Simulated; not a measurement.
# Cs2La2Cd2Te6, a composed functional: a self-consistent calculation at fixed positions

Program: an electronic-structure code (development build), plane waves with its own PAW datasets. The cell is a slab in vacuum. It was generated, and needn't be a real material.

## Input

Lengths are in Å, energies in eV and positions fractional. Keys for the starting density, mixing and convergence are left out.

```yaml
crystal:
  lattice:
    - [8.382316, 0.0, 0.0]
    - [0.923722, 12.048628, 0.0]
    - [0.0, 0.0, 15.172681]
  atoms:
    - { symbol: Cs, position: [0.578394, 0.348328, 0.199918] }
    - { symbol: Cs, position: [0.607446, 0.848366, 0.200249] }
    - { symbol: La, position: [0.095459, 0.589697, 0.207167] }
    - { symbol: La, position: [0.059119, 0.020422, 0.07165] }
    - { symbol: Cd, position: [0.146429, 0.299944, 0.137062] }
    - { symbol: Cd, position: [0.918485, 0.759428, 0.012688] }
    - { symbol: Te, position: [0.278738, 0.47458, 0.069227] }
    - { symbol: Te, position: [0.858869, 0.08669, 0.24881] }
    - { symbol: Te, position: [0.782207, 0.589569, 0.092112] }
    - { symbol: Te, position: [0.326399, 0.129376, 0.176373] }
    - { symbol: Te, position: [0.901946, 0.259387, 0.024971] }
    - { symbol: Te, position: [0.199466, 0.806565, 0.117689] }
kpoints:
  mp_grid: { grid: [2, 2, 1], shift: [0.5, 0.5, 0.0] }
magnetization:
  spin_polarized: false
scf:
  occupations: { method: fermi_dirac, width: 0.0297 }
  lower_state_search: "off"
hamiltonian:
  pseudopotentials: { kind: paw }
  xc: { exchange: { rpw86: 0.41, pbe: 0.59 }, correlation: lyp }
basis:
  ecutwfc: 420
```

## Result

- Free energy: -82443.0782 eV per cell, -6870.2565 eV per atom (its zero depends on the PAW datasets)
- Energy extrapolated to zero smearing: -82443.0422 eV per cell
- Valence electrons: 176
- k-points at the start of the run: 2
- Spin: not polarised

Electrons near each atom are the smooth valence density's integral over a sphere (radii in Å: Cs 1.40, La 1.40, Cd 1.40, Te 1.40). The spheres may overlap, only waves up to 11 Å⁻¹ are summed, and the values aren't ionic charges.

| Atom | Electrons |
|---|---|
| Cs 1 | 6.68 |
| Cs 2 | 6.66 |
| La 3 | 8.23 |
| La 4 | 8.22 |
| Cd 5 | 18.92 |
| Cd 6 | 18.70 |
| Te 7 | 14.20 |
| Te 8 | 14.04 |
| Te 9 | 14.13 |
| Te 10 | 14.21 |
| Te 11 | 14.10 |
| Te 12 | 14.25 |

Long-wave Fourier components of the smooth valence density, as its integral over the cell times exp(-iG·r), in electrons:

| h k l | d, Å | Re | Im |
|---|---|---|---|
| 0 0 1 | 15.173 | 111 | -105 |
| 0 1 0 | 12.049 | -3.14 | -9.67 |
| 0 1 1 | 9.435 | -28.1 | -2.03 |
| 0 1 -1 | 9.435 | 1.86 | 7.33 |
| 1 0 0 | 8.358 | 51.1 | -13.1 |
| 0 0 2 | 7.586 | 8.69 | -97.3 |
| 1 0 1 | 7.321 | 25.6 | -28.6 |
| 1 0 -1 | 7.321 | 56.7 | 6.74 |
| 1 1 0 | 7.127 | -9.41 | 7.56 |
| 1 -1 0 | 6.634 | 17.7 | 0.94 |
| 1 1 1 | 6.451 | -6.65 | 8.78 |
| 1 1 -1 | 6.451 | -12.4 | -5.68 |
| 0 1 2 | 6.420 | -25.9 | 30.5 |
| 0 1 -2 | 6.420 | -12.4 | 7.02 |

This state isn't known to be the ground state.
